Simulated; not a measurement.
# Cd2Ti2P6, a composed functional: a self-consistent calculation at fixed positions

Program: an electronic-structure code (development build), plane waves with its own PAW datasets. The cell is disordered. It was generated, and needn't be a real material.

## Input

Lengths are in Å, energies in eV and positions fractional. Keys for the starting density, mixing and convergence are left out.

```yaml
crystal:
  lattice:
    - [5.519405, 0.102966, 0.64273]
    - [-0.035053, 5.586639, -0.086684]
    - [-0.843465, -0.210313, 5.128301]
  atoms:
    - { symbol: Cd, position: [0.451829, 0.564467, 0.951857] }
    - { symbol: Cd, position: [0.038129, 0.780046, 0.766804] }
    - { symbol: Ti, position: [0.626552, 0.03969, 0.935565] }
    - { symbol: Ti, position: [0.219838, 0.215862, 0.605442] }
    - { symbol: P, position: [0.193619, 0.132506, 0.102238] }
    - { symbol: P, position: [0.631368, 0.744324, 0.523026] }
    - { symbol: P, position: [0.57992, 0.334315, 0.336301] }
    - { symbol: P, position: [0.252762, 0.621621, 0.375786] }
    - { symbol: P, position: [0.80155, 0.401378, 0.709433] }
    - { symbol: P, position: [0.861464, 0.650331, 0.175721] }
kpoints:
  mp_grid: { grid: [3, 3, 4], shift: [0.5, 0.5, 0.0] }
magnetization:
  spin_polarized: false
scf:
  occupations: { method: fermi_dirac }
  lower_state_search: "off"
hamiltonian:
  pseudopotentials: { kind: paw }
  xc: { exchange: rpw86, correlation: lyp }
basis:
  ecutwfc: 420
```

## Result

- Free energy: -26250.8087 eV per cell, -2625.0809 eV per atom (its zero depends on the PAW datasets)
- Energy extrapolated to zero smearing: -26250.6895 eV per cell
- Valence electrons: 94
- k-points at the start of the run: 19
- Spin: not polarised

Electrons near each atom are the smooth valence density's integral over a sphere (radii in Å: Cd 1.40, Ti 1.40, P 1.39). The spheres may overlap, only waves up to 11 Å⁻¹ are summed, and the values aren't ionic charges.

| Atom | Electrons |
|---|---|
| Cd 1 | 19.22 |
| Cd 2 | 19.17 |
| Ti 3 | 10.91 |
| Ti 4 | 10.92 |
| P 5 | 4.50 |
| P 6 | 4.97 |
| P 7 | 4.94 |
| P 8 | 4.88 |
| P 9 | 4.95 |
| P 10 | 4.81 |

Long-wave Fourier components of the smooth valence density, as its integral over the cell times exp(-iG·r), in electrons:

| h k l | d, Å | Re | Im |
|---|---|---|---|
| 0 1 0 | 5.579 | -8.20 | 12.8 |
| 1 0 0 | 5.551 | -5.85 | -8.44 |
| 0 0 1 | 5.188 | 15.3 | 25.3 |
| 1 1 0 | 3.951 | 8.64 | 13.3 |
| 1 -1 0 | 3.920 | 13.6 | -5.36 |
| 0 1 -1 | 3.906 | 6.26 | 5.31 |
| 1 0 -1 | 3.883 | -19.6 | -4.54 |
| 1 0 1 | 3.704 | -10.2 | 14.5 |
| 0 1 1 | 3.700 | -13.1 | 12.7 |
| 1 1 -1 | 3.258 | 23.6 | 3.06 |
| 1 -1 1 | 3.135 | 7.35 | 10.9 |
| 1 -1 -1 | 3.120 | -8.09 | 5.78 |
| 1 1 1 | 3.039 | 3.48 | 11.2 |
| 0 2 0 | 2.789 | -5.75 | -12.5 |

This state isn't known to be the ground state.
